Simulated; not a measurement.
# Br2K2F8, r2SCAN: a self-consistent calculation at fixed positions

Program: an electronic-structure code (development build), plane waves with its own PAW datasets. The cell is a slab in vacuum. It was generated, and needn't be a real material.

## Input

Lengths are in Å, energies in eV and positions fractional. Keys for the starting density, mixing and convergence are left out.

```yaml
crystal:
  lattice:
    - [5.970619, 0.0, 0.0]
    - [0.341864, 6.134175, 0.0]
    - [0.0, 0.0, 14.522237]
  atoms:
    - { symbol: Br, position: [0.932991, 0.461825, 0.347342] }
    - { symbol: Br, position: [0.46092, 0.95611, 0.336565] }
    - { symbol: K, position: [0.937368, 0.930803, 0.149259] }
    - { symbol: K, position: [0.447299, 0.451912, 0.159148] }
    - { symbol: F, position: [0.586507, 0.090203, 0.051694] }
    - { symbol: F, position: [0.080284, 0.295737, 0.048793] }
    - { symbol: F, position: [0.285336, 0.777463, 0.054377] }
    - { symbol: F, position: [0.788486, 0.600516, 0.052792] }
    - { symbol: F, position: [0.288053, 0.108897, 0.262937] }
    - { symbol: F, position: [0.793283, 0.297388, 0.247613] }
    - { symbol: F, position: [0.622556, 0.803118, 0.260716] }
    - { symbol: F, position: [0.101786, 0.601761, 0.253467] }
kpoints:
  mp_grid: { grid: [3, 3, 1], shift: [0.0, 0.5, 0.0] }
magnetization:
  spin_polarized: false
scf:
  occupations: { method: fermi_dirac, width: 0.0137 }
  lower_state_search: "off"
hamiltonian:
  pseudopotentials: { kind: paw }
  xc: r2scan
basis:
  ecutwfc: 500
```

## Result

- Free energy: -15132.7228 eV per cell, -1261.0602 eV per atom (its zero depends on the PAW datasets)
- Energy extrapolated to zero smearing: -15132.7046 eV per cell
- Valence electrons: 88
- k-points at the start of the run: 5
- Spin: not polarised

Electrons near each atom are the smooth valence density's integral over a sphere (radii in Å: Br 1.40, K 1.40, F 0.96). The spheres may overlap, only waves up to 11 Å⁻¹ are summed, and the values aren't ionic charges.

| Atom | Electrons |
|---|---|
| Br 1 | 6.11 |
| Br 2 | 6.96 |
| K 3 | 7.85 |
| K 4 | 7.84 |
| F 5 | 6.46 |
| F 6 | 6.43 |
| F 7 | 6.48 |
| F 8 | 6.45 |
| F 9 | 6.71 |
| F 10 | 6.64 |
| F 11 | 6.73 |
| F 12 | 6.64 |

Long-wave Fourier components of the smooth valence density, as its integral over the cell times exp(-iG·r), in electrons:

| h k l | d, Å | Re | Im |
|---|---|---|---|
| 0 0 1 | 14.522 | 28.3 | -61.8 |
| 0 0 2 | 7.261 | -15.2 | -18.4 |
| 0 1 0 | 6.134 | -1.17 | 1.25 |
| 1 0 0 | 5.961 | 0.84 | 2.21 |
| 0 1 1 | 5.651 | 0.51 | 1.57 |
| 0 1 -1 | 5.651 | -1.18 | 0.05 |
| 1 0 1 | 5.515 | 2.28 | 0.13 |
| 1 0 -1 | 5.515 | -1.05 | 0.55 |
| 0 0 3 | 4.841 | 13.4 | -1.01 |
| 0 1 2 | 4.686 | 1.14 | 1.00 |
| 0 1 -2 | 4.686 | -0.94 | -0.39 |
| 1 0 2 | 4.607 | 1.28 | -1.13 |
| 1 0 -2 | 4.607 | 0.29 | 0.07 |
| 1 1 0 | 4.399 | -10.5 | -5.12 |

This state isn't known to be the ground state.
